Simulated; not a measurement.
# Ni2La3N3B2, a composed functional: a self-consistent calculation at fixed positions

Program: an electronic-structure code (development build), plane waves with its own PAW datasets. The cell is strained, with displaced atoms. It was generated, and needn't be a real material.

## Input

Lengths are in Å, energies in eV and positions fractional. Keys for the starting density, mixing and convergence are left out.

```yaml
crystal:
  lattice:
    - [-0.032503, 3.747392, 0.03725]
    - [3.650172, -0.032503, 0.070854]
    - [1.612515, 1.754233, -10.289456]
  atoms:
    - { symbol: Ni, position: [0.245706, 0.750113, 0.501626], spin: 2.0 }
    - { symbol: Ni, position: [0.733291, 0.251438, 0.499883], spin: 2.0 }
    - { symbol: La, position: [0.628496, 0.629995, 0.74426] }
    - { symbol: La, position: [0.365289, 0.375147, 0.254929] }
    - { symbol: "N", position: [0.154512, 0.132493, 0.727102] }
    - { symbol: "N", position: [0.861273, 0.850297, 0.266207] }
    - { symbol: "N", position: [0.492063, 0.496916, 0.99849] }
    - { symbol: La, position: [0.019144, 0.01268, 0.996837] }
    - { symbol: B, position: [0.24785, 0.20621, 0.557719] }
    - { symbol: B, position: [0.776503, 0.786749, 0.442645] }
kpoints:
  mp_grid: { grid: [5, 5, 2], shift: [0.5, 0.5, 0.5] }
magnetization:
  spin_polarized: true
scf:
  occupations: { method: fermi_dirac }
hamiltonian:
  pseudopotentials: { kind: paw }
  xc:
    exchange: { pbe: { weight: 1.0, kappa: 0.742, mu: 0.226 } }
    correlation: { pbe: 1.0 }
basis:
  ecutwfc: 420
```

## Result

- Free energy: -31919.5715 eV per cell, -3191.9572 eV per atom (its zero depends on the PAW datasets)
- Energy extrapolated to zero smearing: -31919.5197 eV per cell
- Valence electrons: 90
- k-points at the start of the run: 25
- Spin: collinear, with every site's spin moment under 0.01 μB

Electrons near each atom are the smooth valence density's integral over a sphere (radii in Å: Ni 1.38, La 1.40, N 1.02, B 1.15). The spheres may overlap, only waves up to 11 Å⁻¹ are summed, and the values aren't ionic charges.

| Atom | Electrons |
|---|---|
| Ni 1 | 18.60 |
| Ni 2 | 18.63 |
| La 3 | 8.33 |
| La 4 | 8.31 |
| N 5 | 4.78 |
| N 6 | 4.75 |
| N 7 | 4.75 |
| La 8 | 8.31 |
| B 9 | 3.42 |
| B 10 | 3.25 |

Long-wave Fourier components of the smooth valence density, as its integral over the cell times exp(-iG·r), in electrons:

| h k l | d, Å | Re | Im |
|---|---|---|---|
| 0 0 1 | 10.336 | -27.3 | 0.39 |
| 0 0 2 | 5.168 | 24.3 | -0.37 |
| 1 0 0 | 3.700 | -2.10 | -1.35 |
| 1 0 1 | 3.673 | 1.59 | -1.12 |
| 0 1 0 | 3.616 | -0.42 | -0.09 |
| 0 1 1 | 3.569 | -0.32 | 0.09 |
| 0 0 3 | 3.445 | -17.9 | 1.01 |
| 1 0 -1 | 3.320 | 1.29 | -0.06 |
| 0 1 -1 | 3.277 | 0.01 | -0.88 |
| 1 0 2 | 3.264 | -1.38 | -0.37 |
| 0 1 2 | 3.174 | 0.51 | -0.98 |
| 1 0 -2 | 2.805 | 3.00 | -0.56 |
| 0 1 -2 | 2.789 | 3.54 | -0.51 |
| 1 0 3 | 2.748 | 4.70 | -0.47 |

This state isn't known to be the ground state.
